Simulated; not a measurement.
# NiO2H2, a composed functional: a self-consistent calculation at fixed positions

Program: an electronic-structure code (development build), plane waves with its own PAW datasets. The cell is strained, with displaced atoms. It was generated, and needn't be a real material.

## Input

Lengths are in Å, energies in eV and positions fractional. Keys for the starting density, mixing and convergence are left out.

```yaml
crystal:
  lattice:
    - [3.166909, -0.004216, -0.003331]
    - [-1.587106, 2.726427, 0.009846]
    - [-0.004906, 0.013916, 4.636654]
  atoms:
    - { symbol: Ni, position: [0.99961, 3.3e-05, 0.000793], spin: 2.0 }
    - { symbol: O, position: [0.347318, 0.675616, 0.218419], spin: 0.0 }
    - { symbol: O, position: [0.672767, 0.324022, 0.780622], spin: 0.0 }
    - { symbol: H, position: [0.347391, 0.678313, 0.455977], spin: 0.0 }
    - { symbol: H, position: [0.667203, 0.337083, 0.545287], spin: 0.0 }
kpoints:
  mp_grid: { grid: [7, 7, 4], shift: [0, 0, 0] }
magnetization:
  spin_polarized: true
scf:
  occupations: { method: fermi_dirac }
hamiltonian:
  pseudopotentials: { kind: paw }
  xc: { exchange: pbesol, correlation: pbesol, exx: { coeff: 0.34 } }
basis:
  ecutwfc: 420
```

## Result

- Free energy: -6975.2677 eV per cell, -1395.0535 eV per atom (its zero depends on the PAW datasets)
- Energy extrapolated to zero smearing: -6975.2677 eV per cell
- Valence electrons: 32
- k-points at the start of the run: 99
- Spin: collinear
- Total spin moment of the cell: about 2.0 μB

Electrons near each atom are the smooth valence density's integral over a sphere (radii in Å: Ni 1.38, O 0.95, H 0.66). The spheres may overlap, only waves up to 11 Å⁻¹ are summed, and the values aren't ionic charges. The spin moments are the program's own, from other spheres that don't overlap.

| Atom | Electrons | Spin moment, μB |
|---|---|---|
| Ni 1 | 17.52 | 1.76 |
| O 2 | 5.79 | 0.06 |
| O 3 | 5.79 | 0.06 |
| H 4 | 0.76 | 0.00 |
| H 5 | 0.78 | 0.00 |

Long-wave Fourier components of the smooth valence density, as its integral over the cell times exp(-iG·r), in electrons:

| h k l | d, Å | Re | Im |
|---|---|---|---|
| 0 0 1 | 4.637 | 16.4 | -0.06 |
| 1 -1 0 | 2.741 | 8.00 | 0.32 |
| 1 0 0 | 2.735 | 8.00 | 0.33 |
| 0 1 0 | 2.724 | 8.64 | 0.01 |
| 1 -1 -1 | 2.365 | 5.09 | 0.56 |
| 1 0 1 | 2.357 | 5.11 | 0.38 |
| 0 1 1 | 2.355 | 18.2 | -0.06 |
| 1 -1 1 | 2.355 | 17.7 | -0.36 |
| 1 0 -1 | 2.354 | 17.8 | -0.29 |
| 0 1 -1 | 2.343 | 4.85 | 0.07 |
| 0 0 2 | 2.318 | 5.45 | -0.16 |
| 1 -1 -2 | 1.774 | 10.4 | 0.06 |
| 0 1 2 | 1.771 | 12.7 | -0.04 |
| 1 0 2 | 1.770 | 10.3 | -0.12 |

This state isn't known to be the ground state.
